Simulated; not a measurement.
# In2Te4Ag2, PBE: a self-consistent calculation at fixed positions

Program: an electronic-structure code (development build), plane waves with its own PAW datasets. The cell is disordered. It was generated, and needn't be a real material.

## Input

Lengths are in Å, energies in eV and positions fractional. Keys for the starting density, mixing and convergence are left out.

```yaml
crystal:
  lattice:
    - [6.251517, -0.033002, 1.557509]
    - [0.8638, 7.42817, -0.098817]
    - [-0.975127, 0.720319, 6.242799]
  atoms:
    - { symbol: In, position: [0.129261, 0.76763, 0.260675] }
    - { symbol: In, position: [0.851074, 0.652101, 0.868733] }
    - { symbol: Te, position: [0.618602, 0.741291, 0.410428] }
    - { symbol: Te, position: [0.584326, 0.069907, 0.809462] }
    - { symbol: Te, position: [0.376344, 0.489337, 0.902171] }
    - { symbol: Te, position: [0.830646, 0.311558, 0.408089] }
    - { symbol: Ag, position: [0.368639, 0.160274, 0.30781] }
    - { symbol: Ag, position: [0.089888, 0.044946, 0.782101] }
kpoints:
  mp_grid: { grid: [3, 3, 3], shift: [0.5, 0.5, 0.5] }
magnetization:
  spin_polarized: false
scf:
  occupations: { method: fermi_dirac }
  lower_state_search: "off"
hamiltonian:
  pseudopotentials: { kind: paw }
  xc: pbe
basis:
  ecutwfc: 420
```

## Result

- Free energy: -54293.9615 eV per cell, -6786.7452 eV per atom (its zero depends on the PAW datasets)
- Energy extrapolated to zero smearing: -54293.8435 eV per cell
- Valence electrons: 128
- k-points at the start of the run: 14
- Spin: not polarised

Electrons near each atom are the smooth valence density's integral over a sphere (radii in Å: In 1.40, Te 1.40, Ag 1.40). The spheres may overlap, only waves up to 11 Å⁻¹ are summed, and the values aren't ionic charges.

| Atom | Electrons |
|---|---|
| In 1 | 11.22 |
| In 2 | 11.22 |
| Te 3 | 13.89 |
| Te 4 | 13.85 |
| Te 5 | 13.90 |
| Te 6 | 13.87 |
| Ag 7 | 17.75 |
| Ag 8 | 17.77 |

Long-wave Fourier components of the smooth valence density, as its integral over the cell times exp(-iG·r), in electrons:

| h k l | d, Å | Re | Im |
|---|---|---|---|
| 0 1 0 | 7.418 | 13.3 | -4.87 |
| 1 0 0 | 6.387 | -8.28 | -2.00 |
| 0 0 1 | 6.318 | -2.78 | 3.74 |
| 1 1 0 | 5.091 | -6.14 | -2.53 |
| 0 1 1 | 4.994 | -4.11 | 13.4 |
| 1 0 1 | 4.683 | -4.47 | -5.75 |
| 0 1 -1 | 4.645 | -6.94 | -2.54 |
| 1 -1 0 | 4.623 | 9.62 | -17.2 |
| 1 0 -1 | 4.322 | 7.33 | -19.3 |
| 1 1 1 | 4.206 | -0.19 | 30.4 |
| 1 1 -1 | 3.760 | 8.62 | 13.8 |
| 1 -1 1 | 3.753 | -0.87 | 11.8 |
| 0 2 0 | 3.709 | -6.43 | -27.5 |
| 1 -1 -1 | 3.709 | 18.8 | -16.6 |

This state isn't known to be the ground state.
